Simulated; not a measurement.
# V2O4, r2SCAN: a self-consistent calculation at fixed positions

Program: an electronic-structure code (development build), plane waves with its own PAW datasets. The cell is a known structure type with other elements put in, at an estimated volume. It was generated, and needn't be a real material.

## Input

Lengths are in Å, energies in eV and positions fractional. Keys for the starting density, mixing and convergence are left out.

```yaml
crystal:
  lattice:
    - [4.60205907, 0.0, 0.0]
    - [0.0, 4.60205907, 0.0]
    - [0.0, 0.0, 3.02517124]
  atoms:
    - { symbol: V, position: [0.0, 0.0, 0.0], spin: 2.0 }
    - { symbol: V, position: [0.5, 0.5, 0.5], spin: 2.0 }
    - { symbol: O, position: [0.304, 0.304, 0.0] }
    - { symbol: O, position: [0.696, 0.696, 0.0] }
    - { symbol: O, position: [0.804, 0.196, 0.5] }
    - { symbol: O, position: [0.196, 0.804, 0.5] }
kpoints:
  mp_grid: { grid: [4, 4, 6], shift: [0.0, 0.0, 0.0] }
magnetization:
  spin_polarized: true
scf:
  occupations: { method: fermi_dirac }
hamiltonian:
  pseudopotentials: { kind: paw }
  xc: r2scan
basis:
  ecutwfc: 500
```

## Result

- Free energy: -8113.3781 eV per cell, -1352.2297 eV per atom (its zero depends on the PAW datasets)
- Energy extrapolated to zero smearing: -8113.3150 eV per cell
- Valence electrons: 50
- k-points at the start of the run: 24
- Spin: collinear
- Total spin moment of the cell: about 2.0 μB

Electrons near each atom are the smooth valence density's integral over a sphere (radii in Å: V 1.40, O 0.95). The spheres may overlap, only waves up to 11 Å⁻¹ are summed, and the values aren't ionic charges. The spin moments are the program's own, from other spheres that don't overlap.

| Atom | Electrons | Spin moment, μB |
|---|---|---|
| V 1 | 12.82 | 0.95 |
| V 2 | 12.82 | 0.95 |
| O 3 | 5.72 | -0.10 |
| O 4 | 5.72 | -0.10 |
| O 5 | 5.72 | -0.10 |
| O 6 | 5.72 | -0.10 |

Long-wave Fourier components of the smooth valence density, as its integral over the cell times exp(-iG·r), in electrons:

| h k l | d, Å | Re | Im |
|---|---|---|---|
| 1 1 0 | 3.254 | 19.2 | 0.00 |
| 1 -1 0 | 3.254 | 19.2 | 0.00 |
| 0 1 1 | 2.528 | 8.99 | 0.00 |
| 0 1 -1 | 2.528 | 8.99 | 0.00 |
| 1 0 1 | 2.528 | 8.99 | 0.00 |
| 1 0 -1 | 2.528 | 8.99 | 0.00 |
| 0 2 0 | 2.301 | 2.00 | 0.00 |
| 2 0 0 | 2.301 | 2.00 | 0.00 |
| 1 1 1 | 2.216 | -12.2 | 0.00 |
| 1 1 -1 | 2.216 | -12.2 | 0.00 |
| 1 -1 1 | 2.216 | 12.2 | 0.00 |
| 1 -1 -1 | 2.216 | 12.2 | 0.00 |
| 1 2 0 | 2.058 | 7.56 | 0.00 |
| 1 -2 0 | 2.058 | -7.56 | 0.00 |

This state isn't known to be the ground state.
